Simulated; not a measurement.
# Ba2Zn2Pt2O2, LC-ωPBE: a self-consistent calculation at fixed positions

Program: an electronic-structure code (development build), plane waves with its own PAW datasets. The cell is a known structure type with other elements put in, at an estimated volume. It was generated, and needn't be a real material.

## Input

Lengths are in Å, energies in eV and positions fractional. Keys for the starting density, mixing and convergence are left out.

```yaml
crystal:
  lattice:
    - [3.915885, 0.0, 0.0]
    - [1.957942, -6.352404, 0.0]
    - [0.0, 0.0, -6.046449]
  atoms:
    - { symbol: Ba, position: [0.39205, 0.2159, 0.75] }
    - { symbol: Ba, position: [0.60795, 0.7841, 0.25] }
    - { symbol: Zn, position: [0.09778, 0.80444, 0.75] }
    - { symbol: Zn, position: [0.90222, 0.19556, 0.25] }
    - { symbol: Pt, position: [0.69394, 0.61212, 0.75] }
    - { symbol: Pt, position: [0.30606, 0.38788, 0.25] }
    - { symbol: O, position: [0.0, 0.0, 0.0] }
    - { symbol: O, position: [0.0, 0.0, 0.5] }
kpoints:
  mp_grid: { grid: [3, 2, 2], shift: [0, 0, 0] }
magnetization:
  spin_polarized: false
scf:
  occupations: { method: fermi_dirac }
hamiltonian:
  pseudopotentials: { kind: paw }
  xc: lc_wpbe
basis:
  ecutwfc: 420
```

## Result

The hybrid ran on the mesh above. Its free energy and density were then corrected to a 5×3×3 mesh, by adding the change that a PBE run showed between the two meshes.

- Free energy: -44698.0060 eV per cell, -5587.2507 eV per atom (its zero depends on the PAW datasets)
- Valence electrons: 92
- k-points at the start of the run: 8
- Spin: not polarised

Electrons near each atom are the smooth valence density's integral over a sphere (radii in Å: Ba 1.40, Zn 1.40, Pt 1.40, O 0.95). The spheres may overlap, only waves up to 11 Å⁻¹ are summed, and the values aren't ionic charges.

| Atom | Electrons |
|---|---|
| Ba 1 | 7.39 |
| Ba 2 | 7.39 |
| Zn 3 | 12.07 |
| Zn 4 | 12.07 |
| Pt 5 | 17.18 |
| Pt 6 | 17.18 |
| O 7 | 5.69 |
| O 8 | 5.69 |

Long-wave Fourier components of the smooth valence density, as its integral over the cell times exp(-iG·r), in electrons:

| h k l | d, Å | Re | Im |
|---|---|---|---|
| 0 1 0 | 6.352 | -2.48 | 0.00 |
| 0 1 1 | 4.380 | -25.9 | 0.00 |
| 0 1 -1 | 4.380 | 25.9 | 0.00 |
| 1 0 0 | 3.742 | 8.98 | 0.00 |
| 1 1 0 | 3.742 | 8.98 | 0.00 |
| 1 1 1 | 3.182 | 6.93 | 0.00 |
| 1 1 -1 | 3.182 | -6.93 | 0.00 |
| 1 0 1 | 3.182 | -6.92 | 0.00 |
| 1 0 -1 | 3.182 | 6.92 | 0.00 |
| 0 2 0 | 3.176 | -7.37 | 0.00 |
| 0 0 2 | 3.023 | -36.5 | 0.00 |
| 1 2 0 | 2.875 | 25.6 | 0.00 |
| 1 -1 0 | 2.875 | 25.6 | 0.00 |
| 0 2 1 | 2.812 | 12.8 | 0.00 |

This state isn't known to be the ground state.
